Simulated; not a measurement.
# Tb2O4, PBE +U: a self-consistent calculation at fixed positions

Program: an electronic-structure code (development build), plane waves with its own PAW datasets. The cell is a known structure type with other elements put in, at an estimated volume. It was generated, and needn't be a real material.

## Input

Lengths are in Å, energies in eV and positions fractional. Keys for the starting density, mixing and convergence are left out.

```yaml
crystal:
  lattice:
    - [2.54768748, 2.54768748, 0.0]
    - [-2.54768748, 2.54768748, 0.0]
    - [0.0, 0.0, 5.09537495]
  atoms:
    - { symbol: Tb, position: [0.0, 0.0, 0.0], spin: 7.0 }
    - { symbol: Tb, position: [0.5, 0.5, 0.5], spin: -7.0 }
    - { symbol: O, position: [0.5, 0.0, 0.25] }
    - { symbol: O, position: [0.0, 0.5, 0.75] }
    - { symbol: O, position: [0.5, 0.0, 0.75] }
    - { symbol: O, position: [0.0, 0.5, 0.25] }
kpoints:
  mp_grid: { grid: [5, 5, 4], shift: [0.0, 0.0, 0.0] }
magnetization:
  spin_polarized: true
scf:
  occupations: { method: fermi_dirac }
hamiltonian:
  pseudopotentials: { kind: paw }
  xc: pbe
  hubbard:
    projectors: all-electron-ortho-atomic
    sites: [{ species: Tb, l: f, u_eff: 6.93 }]
basis:
  ecutwfc: 420
```

## Result

- Free energy: -22160.9096 eV per cell, -3693.4849 eV per atom (its zero depends on the PAW datasets)
- Energy extrapolated to zero smearing: -22160.8865 eV per cell
- Valence electrons: 62
- k-points at the start of the run: 18
- Spin: collinear
- Total spin moment of the cell: about 0.0 μB

Electrons near each atom are the smooth valence density's integral over a sphere (radii in Å: Tb 1.40, O 0.95). The spheres may overlap, only waves up to 11 Å⁻¹ are summed, and the values aren't ionic charges. The spin moments are the program's own, from other spheres that don't overlap.

| Atom | Electrons | Spin moment, μB |
|---|---|---|
| Tb 1 | 17.10 | 6.42 |
| Tb 2 | 17.10 | -6.43 |
| O 3 | 5.80 | 0.00 |
| O 4 | 5.80 | 0.00 |
| O 5 | 5.80 | 0.00 |
| O 6 | 5.80 | 0.00 |

Long-wave Fourier components of the smooth valence density, as its integral over the cell times exp(-iG·r), in electrons:

| h k l | d, Å | Re | Im |
|---|---|---|---|
| 0 1 1 | 2.942 | 22.4 | 0.00 |
| 0 1 -1 | 2.942 | 22.4 | 0.00 |
| 1 0 1 | 2.942 | 22.4 | 0.00 |
| 1 0 -1 | 2.942 | 22.4 | 0.00 |
| 1 1 0 | 2.548 | 3.55 | 0.00 |
| 1 -1 0 | 2.548 | 3.55 | 0.00 |
| 0 0 2 | 2.548 | 3.54 | 0.00 |
| 0 2 0 | 1.802 | 23.1 | 0.00 |
| 2 0 0 | 1.802 | 23.1 | 0.00 |
| 1 1 2 | 1.802 | 23.1 | 0.00 |
| 1 1 -2 | 1.802 | 23.1 | 0.00 |
| 1 -1 2 | 1.802 | 23.1 | 0.00 |
| 1 -1 -2 | 1.802 | 23.1 | 0.00 |
| 1 2 1 | 1.536 | 9.37 | 0.00 |

This state isn't known to be the ground state. An open f shell has many self-consistent states, and a run often ends in a higher one.
